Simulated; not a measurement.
# Zr4Re8, LDA: a self-consistent calculation at fixed positions

Program: an electronic-structure code (development build), plane waves with its own PAW datasets. The cell is a slab in vacuum. It was generated, and needn't be a real material.

## Input

Lengths are in Å, energies in eV and positions fractional. Keys for the starting density, mixing and convergence are left out.

```yaml
crystal:
  lattice:
    - [5.331452, 0.0, 0.0]
    - [-2.656003, 4.617828, 0.0]
    - [0.0, 0.0, 24.11523368]
  atoms:
    - { symbol: Zr, position: [0.332638, 0.665587, 0.45398863] }
    - { symbol: Zr, position: [0.649858, 0.308184, 0.64752571] }
    - { symbol: Zr, position: [0.318173, 0.658135, 0.60320624] }
    - { symbol: Zr, position: [0.660375, 0.326933, 0.418153] }
    - { symbol: Re, position: [0.831887, 0.660697, 0.53541406] }
    - { symbol: Re, position: [0.14333, 0.80197, 0.3524743] }
    - { symbol: Re, position: [0.329657, 0.16608, 0.53221503] }
    - { symbol: Re, position: [0.179871, 0.312207, 0.35308103] }
    - { symbol: Re, position: [0.814933, 0.184017, 0.53197114] }
    - { symbol: Re, position: [0.657732, 0.824267, 0.35486758] }
    - { symbol: Re, position: [0.032302, 0.015886, 0.44590204] }
    - { symbol: Re, position: [0.991765, 0.94861, 0.62311858] }
kpoints:
  mp_grid: { grid: [4, 4, 1], shift: [0.5, 0.0, 0.0] }
magnetization:
  spin_polarized: false
scf:
  occupations: { method: fermi_dirac, width: 0.0657 }
  lower_state_search: "off"
hamiltonian:
  pseudopotentials: { kind: paw }
  xc: lda
efield:
  axis: 3
  dipole_correction: true
basis:
  ecutwfc: 420
```

## Result

- Free energy: -101163.0382 eV per cell, -8430.2532 eV per atom (its zero depends on the PAW datasets)
- Energy extrapolated to zero smearing: -101162.9375 eV per cell
- Valence electrons: 168
- k-points at the start of the run: 8
- Spin: not polarised

Electrons near each atom are the smooth valence density's integral over a sphere (radii in Å: Zr 1.40, Re 1.40). The spheres may overlap, only waves up to 11 Å⁻¹ are summed, and the values aren't ionic charges.

| Atom | Electrons |
|---|---|
| Zr 1 | 10.05 |
| Zr 2 | 9.89 |
| Zr 3 | 9.92 |
| Zr 4 | 10.00 |
| Re 5 | 13.89 |
| Re 6 | 13.67 |
| Re 7 | 13.89 |
| Re 8 | 13.70 |
| Re 9 | 13.79 |
| Re 10 | 13.67 |
| Re 11 | 13.86 |
| Re 12 | 13.59 |

Long-wave Fourier components of the smooth valence density, as its integral over the cell times exp(-iG·r), in electrons:

| h k l | d, Å | Re | Im |
|---|---|---|---|
| 0 0 1 | 24.115 | -133 | -13.4 |
| 0 0 2 | 12.058 | 54.8 | 12.8 |
| 0 0 3 | 8.038 | 13.6 | 2.16 |
| 0 0 4 | 6.029 | -34.5 | -18.4 |
| 0 0 5 | 4.823 | 12.7 | 22.5 |
| 1 0 0 | 4.622 | 15.6 | -2.19 |
| 0 1 0 | 4.618 | 14.9 | 1.42 |
| 1 -1 0 | 4.613 | 15.4 | -6.90 |
| 1 0 1 | 4.539 | -23.0 | -1.60 |
| 1 0 -1 | 4.539 | -2.23 | 2.09 |
| 0 1 1 | 4.535 | -4.68 | 0.18 |
| 0 1 -1 | 4.535 | -19.6 | 2.13 |
| 1 -1 1 | 4.531 | -1.34 | 2.99 |
| 1 -1 -1 | 4.531 | -22.9 | 10.9 |

This state isn't known to be the ground state.
